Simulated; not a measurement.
# Ir2Ba3Cl2O5, r2SCAN: a self-consistent calculation at fixed positions

Program: an electronic-structure code (development build), plane waves with its own PAW datasets. The cell is a known structure type with other elements put in, at an estimated volume. It was generated, and needn't be a real material.

## Input

Lengths are in Å, energies in eV and positions fractional. Keys for the starting density, mixing and convergence are left out.

```yaml
crystal:
  lattice:
    - [0.0, 4.18372086, 0.0]
    - [4.18372086, 0.0, 0.0]
    - [2.09185993, 2.09185993, -12.19895198]
  atoms:
    - { symbol: Ir, position: [0.5828, 0.5828, 0.8344] }
    - { symbol: Ir, position: [0.4172, 0.4172, 0.1656] }
    - { symbol: Ba, position: [0.0, 0.0, 0.0] }
    - { symbol: Ba, position: [0.1643, 0.1643, 0.6714] }
    - { symbol: Ba, position: [0.8357, 0.8357, 0.3286] }
    - { symbol: Cl, position: [0.7095, 0.7095, 0.581] }
    - { symbol: Cl, position: [0.2905, 0.2905, 0.419] }
    - { symbol: O, position: [0.5, 0.5, 0.0] }
    - { symbol: O, position: [0.5907, 0.0907, 0.8186] }
    - { symbol: O, position: [0.0907, 0.5907, 0.8186] }
    - { symbol: O, position: [0.4093, 0.9093, 0.1814] }
    - { symbol: O, position: [0.9093, 0.4093, 0.1814] }
kpoints:
  mp_grid: { grid: [5, 5, 2], shift: [0.0, 0.0, 0.0] }
magnetization:
  spin_polarized: false
scf:
  occupations: { method: fermi_dirac }
  lower_state_search: "off"
hamiltonian:
  pseudopotentials: { kind: paw }
  xc: r2scan
basis:
  ecutwfc: 500
```

## Result

- Free energy: -46810.1208 eV per cell, -3900.8434 eV per atom (its zero depends on the PAW datasets)
- Energy extrapolated to zero smearing: -46810.0051 eV per cell
- Valence electrons: 108
- k-points at the start of the run: 18
- Spin: not polarised

Electrons near each atom are the smooth valence density's integral over a sphere (radii in Å: Ir 1.40, Ba 1.40, Cl 1.28, O 0.95). The spheres may overlap, only waves up to 11 Å⁻¹ are summed, and the values aren't ionic charges.

| Atom | Electrons |
|---|---|
| Ir 1 | 15.97 |
| Ir 2 | 15.97 |
| Ba 3 | 7.33 |
| Ba 4 | 7.39 |
| Ba 5 | 7.39 |
| Cl 6 | 6.29 |
| Cl 7 | 6.29 |
| O 8 | 5.69 |
| O 9 | 5.67 |
| O 10 | 5.67 |
| O 11 | 5.67 |
| O 12 | 5.67 |

Long-wave Fourier components of the smooth valence density, as its integral over the cell times exp(-iG·r), in electrons:

| h k l | d, Å | Re | Im |
|---|---|---|---|
| 0 0 1 | 12.199 | 21.1 | 0.00 |
| 0 0 2 | 6.099 | -18.0 | 0.00 |
| 0 1 0 | 4.123 | -18.4 | 0.00 |
| 0 1 1 | 4.123 | -18.4 | 0.00 |
| 1 0 0 | 4.123 | -18.4 | 0.00 |
| 1 0 1 | 4.123 | -18.4 | 0.00 |
| 0 0 3 | 4.066 | -24.2 | 0.00 |
| 0 1 2 | 3.720 | -3.79 | 0.00 |
| 0 1 -1 | 3.720 | -3.79 | 0.00 |
| 1 0 2 | 3.720 | -3.79 | 0.00 |
| 1 0 -1 | 3.720 | -3.79 | 0.00 |
| 0 1 3 | 3.176 | 12.8 | 0.00 |
| 0 1 -2 | 3.176 | 12.8 | 0.00 |
| 1 0 3 | 3.176 | 12.8 | 0.00 |

This state isn't known to be the ground state.
